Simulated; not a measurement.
# O4Na2Mn2, r2SCAN +U: a self-consistent calculation at fixed positions

Program: an electronic-structure code (development build), plane waves with its own PAW datasets. The cell matches entry 1527537 of the Crystallography Open Database, at 1.012 times its volume per atom.

## Input

Lengths are in Å, energies in eV and positions fractional. Keys for the starting density, mixing and convergence are left out.

```yaml
crystal:
  lattice:
    - [2.87037734, 0.0, 0.0]
    - [0.0, 6.36322196, 0.0]
    - [0.0, 0.0, 4.80404182]
  atoms:
    - { symbol: O, position: [0.25, 0.172, 0.75] }
    - { symbol: O, position: [0.75, 0.828, 0.25] }
    - { symbol: Na, position: [0.25, 0.133, 0.25] }
    - { symbol: Na, position: [0.75, 0.867, 0.75] }
    - { symbol: O, position: [0.25, 0.582, 0.75] }
    - { symbol: O, position: [0.75, 0.418, 0.25] }
    - { symbol: Mn, position: [0.25, 0.6265, 0.25] }
    - { symbol: Mn, position: [0.75, 0.3735, 0.75] }
kpoints:
  mp_grid: { grid: [6, 3, 4], shift: [0.5, 0.0, 0.5] }
magnetization:
  spin_polarized: true
scf:
  occupations: { method: methfessel_paxton, width: 0.0424 }
hamiltonian:
  pseudopotentials: { kind: paw }
  xc: r2scan
  hubbard:
    projectors: atomic
    sites: [{ species: Mn, l: d, u: 4.33, j: 0.49 }]
basis:
  ecutwfc: 500
```

## Result

- Free energy: -13061.9165 eV per cell, -1632.7396 eV per atom (its zero depends on the PAW datasets)
- Energy extrapolated to zero smearing: -13061.9165 eV per cell
- Valence electrons: 72
- k-points at the start of the run: 36 (the crystal's symmetry wasn't imposed)
- Spin: collinear
- Total spin moment of the cell: about 0.0 μB

Electrons near each atom are the smooth valence density's integral over a sphere (radii in Å: O 0.95, Na 1.40, Mn 1.40). The spheres may overlap, only waves up to 11 Å⁻¹ are summed, and the values aren't ionic charges. The spin moments are the program's own, from other spheres that don't overlap.

| Atom | Electrons | Spin moment, μB |
|---|---|---|
| O 1 | 5.75 | -0.05 |
| O 2 | 5.75 | 0.05 |
| Na 3 | 8.51 | 0.00 |
| Na 4 | 8.51 | 0.00 |
| O 5 | 5.76 | -0.12 |
| O 6 | 5.76 | 0.12 |
| Mn 7 | 14.91 | -3.42 |
| Mn 8 | 14.91 | 3.42 |

Long-wave Fourier components of the smooth valence density, as its integral over the cell times exp(-iG·r), in electrons:

| h k l | d, Å | Re | Im |
|---|---|---|---|
| 0 1 0 | 6.363 | -12.4 | 0.00 |
| 0 1 1 | 3.834 | 9.67 | 0.00 |
| 0 1 -1 | 3.834 | -9.67 | 0.00 |
| 0 2 0 | 3.182 | -2.21 | 0.00 |
| 0 2 1 | 2.653 | -17.4 | 0.00 |
| 0 2 -1 | 2.653 | 17.4 | 0.00 |
| 1 1 0 | 2.616 | 0.80 | 0.00 |
| 1 -1 0 | 2.616 | -0.80 | 0.00 |
| 1 0 1 | 2.464 | -14.6 | 0.00 |
| 1 0 -1 | 2.464 | 14.6 | 0.00 |
| 0 0 2 | 2.402 | -44.7 | 0.00 |
| 1 1 1 | 2.298 | 1.17 | 0.00 |
| 1 1 -1 | 2.298 | -1.17 | 0.00 |
| 1 -1 1 | 2.298 | 1.17 | 0.00 |

This state isn't known to be the ground state.
